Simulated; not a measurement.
# CoN, HSE06: a self-consistent calculation at fixed positions

Program: an electronic-structure code (development build), plane waves with its own PAW datasets. The cell is a known structure type with other elements put in, at an estimated volume. It was generated, and needn't be a real material.

## Input

Lengths are in Å, energies in eV and positions fractional. Keys for the starting density, mixing and convergence are left out.

```yaml
crystal:
  lattice:
    - [0.0, 2.243183, 2.243183]
    - [2.243183, 0.0, 2.243183]
    - [2.243183, 2.243183, 0.0]
  atoms:
    - { symbol: Co, position: [0.0, 0.0, 0.0] }
    - { symbol: "N", position: [0.25, 0.25, 0.25] }
kpoints:
  mp_grid: { grid: [4, 4, 4], shift: [0, 0, 0] }
magnetization:
  spin_polarized: false
scf:
  occupations: { method: fermi_dirac }
hamiltonian:
  pseudopotentials: { kind: paw }
  xc: hse06
basis:
  ecutwfc: 420
```

## Result

The hybrid ran on the mesh above. Its free energy and density were then corrected to a 7×7×7 mesh, by adding the change that a PBE run showed between the two meshes.

- Free energy: -5506.1014 eV per cell, -2753.0507 eV per atom (its zero depends on the PAW datasets)
- Valence electrons: 22
- k-points at the start of the run: 8
- Spin: not polarised

Electrons near each atom are the smooth valence density's integral over a sphere (radii in Å: Co 1.39, N 1.02). The spheres may overlap, only waves up to 11 Å⁻¹ are summed, and the values aren't ionic charges.

| Atom | Electrons |
|---|---|
| Co 1 | 17.24 |
| N 2 | 4.79 |

Long-wave Fourier components of the smooth valence density, as its integral over the cell times exp(-iG·r), in electrons:

| h k l | d, Å | Re | Im |
|---|---|---|---|
| 0 0 1 | 2.590 | 11.5 | -2.92 |
| 0 1 0 | 2.590 | 11.5 | -2.92 |
| 1 0 0 | 2.590 | 11.5 | -2.92 |
| 1 1 1 | 2.590 | 11.5 | 2.92 |
| 0 1 1 | 2.243 | 8.08 | 0.00 |
| 1 0 1 | 2.243 | 8.08 | 0.00 |
| 1 1 0 | 2.243 | 8.08 | 0.00 |
| 0 1 -1 | 1.586 | 8.75 | 0.00 |
| 1 0 -1 | 1.586 | 8.75 | 0.00 |
| 1 1 2 | 1.586 | 8.75 | 0.00 |
| 1 2 1 | 1.586 | 8.75 | 0.00 |
| 1 -1 0 | 1.586 | 8.75 | 0.00 |
| 2 1 1 | 1.586 | 8.75 | 0.00 |
| 0 1 2 | 1.353 | 6.15 | 0.66 |

This state isn't known to be the ground state.
